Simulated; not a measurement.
# CrGaCo2, a composed functional: a self-consistent calculation at fixed positions

Program: an electronic-structure code (development build), plane waves with its own PAW datasets. The cell is a known structure type with other elements put in, at an estimated volume. It was generated, and needn't be a real material.

## Input

Lengths are in Å, energies in eV and positions fractional. Keys for the starting density, mixing and convergence are left out.

```yaml
crystal:
  lattice:
    - [0.0, 2.92850327, 2.92850327]
    - [2.92850327, 0.0, 2.92850327]
    - [2.92850327, 2.92850327, 0.0]
  atoms:
    - { symbol: Cr, position: [0.5, 0.5, 0.5] }
    - { symbol: Ga, position: [0.0, 0.0, 0.0] }
    - { symbol: Co, position: [0.25, 0.25, 0.25] }
    - { symbol: Co, position: [0.75, 0.75, 0.75] }
kpoints:
  mp_grid: { grid: [5, 5, 5], shift: [0.0, 0.0, 0.0] }
magnetization:
  spin_polarized: false
scf:
  occupations: { method: fermi_dirac }
  lower_state_search: "off"
hamiltonian:
  pseudopotentials: { kind: paw }
  xc: { exchange: r2scan, correlation: pbesol }
basis:
  ecutwfc: 500
```

## Result

- Free energy: -17451.9766 eV per cell, -4362.9941 eV per atom (its zero depends on the PAW datasets)
- Energy extrapolated to zero smearing: -17451.8385 eV per cell
- Valence electrons: 61
- k-points at the start of the run: 10
- Spin: not polarised

Electrons near each atom are the smooth valence density's integral over a sphere (radii in Å: Cr 1.40, Ga 1.40, Co 1.39). The spheres may overlap, only waves up to 11 Å⁻¹ are summed, and the values aren't ionic charges.

| Atom | Electrons |
|---|---|
| Cr 1 | 13.62 |
| Ga 2 | 12.54 |
| Co 3 | 16.98 |
| Co 4 | 16.98 |

Long-wave Fourier components of the smooth valence density, as its integral over the cell times exp(-iG·r), in electrons:

| h k l | d, Å | Re | Im |
|---|---|---|---|
| 0 0 1 | 3.381 | -0.40 | 0.00 |
| 0 1 0 | 3.381 | -0.40 | 0.00 |
| 1 0 0 | 3.381 | -0.40 | 0.00 |
| 1 1 1 | 3.381 | -0.40 | 0.00 |
| 0 1 1 | 2.929 | -6.81 | 0.00 |
| 1 0 1 | 2.929 | -6.81 | 0.00 |
| 1 1 0 | 2.929 | -6.81 | 0.00 |
| 0 1 -1 | 2.071 | 33.6 | 0.00 |
| 1 0 -1 | 2.071 | 33.6 | 0.00 |
| 1 1 2 | 2.071 | 33.6 | 0.00 |
| 1 2 1 | 2.071 | 33.6 | 0.00 |
| 1 -1 0 | 2.071 | 33.6 | 0.00 |
| 2 1 1 | 2.071 | 33.6 | 0.00 |
| 0 1 2 | 1.766 | 0.63 | 0.00 |

This state isn't known to be the ground state.
